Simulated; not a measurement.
# P3Ni6, PBE: a self-consistent calculation at fixed positions

Program: an electronic-structure code (development build), plane waves with its own PAW datasets. The cell is strained, with displaced atoms. It was generated, and needn't be a real material.

## Input

Lengths are in Å, energies in eV and positions fractional. Keys for the starting density, mixing and convergence are left out.

```yaml
crystal:
  lattice:
    - [2.916151, 5.037305, -0.007611]
    - [-2.828572, 4.986741, 0.026592]
    - [-0.019674, 0.006304, 3.270516]
  atoms:
    - { symbol: P, position: [0.345189, 0.298164, 0.029281] }
    - { symbol: P, position: [0.647143, 0.679804, 0.936955] }
    - { symbol: Ni, position: [0.41801, 0.575026, 0.482251] }
    - { symbol: Ni, position: [0.596598, 0.990875, 0.481942] }
    - { symbol: Ni, position: [0.994586, 0.394249, 0.506214] }
    - { symbol: Ni, position: [0.782638, 0.224458, 0.008416] }
    - { symbol: Ni, position: [0.254129, 0.02218, 0.980401] }
    - { symbol: Ni, position: [0.974299, 0.757393, 0.012655] }
    - { symbol: P, position: [0.980507, 0.990569, 0.52578] }
kpoints:
  mp_grid: { grid: [4, 4, 6], shift: [0.5, 0.5, 0.5] }
magnetization:
  spin_polarized: false
scf:
  occupations: { method: methfessel_paxton, width: 0.0464 }
  lower_state_search: "off"
hamiltonian:
  pseudopotentials: { kind: paw }
  xc: pbe
basis:
  ecutwfc: 420
```

## Result

- Free energy: -37307.7152 eV per cell, -4145.3017 eV per atom (its zero depends on the PAW datasets)
- Energy extrapolated to zero smearing: -37307.7154 eV per cell
- Valence electrons: 123
- k-points at the start of the run: 48
- Spin: not polarised

Electrons near each atom are the smooth valence density's integral over a sphere (radii in Å: P 1.39, Ni 1.38). The spheres may overlap, only waves up to 11 Å⁻¹ are summed, and the values aren't ionic charges.

| Atom | Electrons |
|---|---|
| P 1 | 5.58 |
| P 2 | 5.41 |
| Ni 3 | 17.90 |
| Ni 4 | 18.45 |
| Ni 5 | 18.09 |
| Ni 6 | 18.77 |
| Ni 7 | 18.82 |
| Ni 8 | 18.63 |
| P 9 | 6.06 |

Long-wave Fourier components of the smooth valence density, as its integral over the cell times exp(-iG·r), in electrons:

| h k l | d, Å | Re | Im |
|---|---|---|---|
| 1 0 0 | 5.022 | 7.03 | 4.40 |
| 1 1 0 | 5.011 | 1.24 | -1.58 |
| 0 1 0 | 4.946 | 9.26 | -3.72 |
| 0 0 1 | 3.270 | 1.94 | -1.98 |
| 2 1 0 | 2.910 | -24.7 | 1.05 |
| 1 -1 0 | 2.872 | -17.4 | 5.70 |
| 1 2 0 | 2.866 | -32.3 | -1.06 |
| 1 0 -1 | 2.751 | 19.2 | -1.68 |
| 1 1 1 | 2.744 | 18.9 | -0.97 |
| 0 1 1 | 2.744 | 22.8 | 0.42 |
| 1 1 -1 | 2.734 | 10.2 | 1.57 |
| 1 0 1 | 2.730 | 22.9 | 2.01 |
| 0 1 -1 | 2.713 | 21.0 | -1.41 |
| 2 0 0 | 2.511 | 11.4 | 9.71 |

This state isn't known to be the ground state.
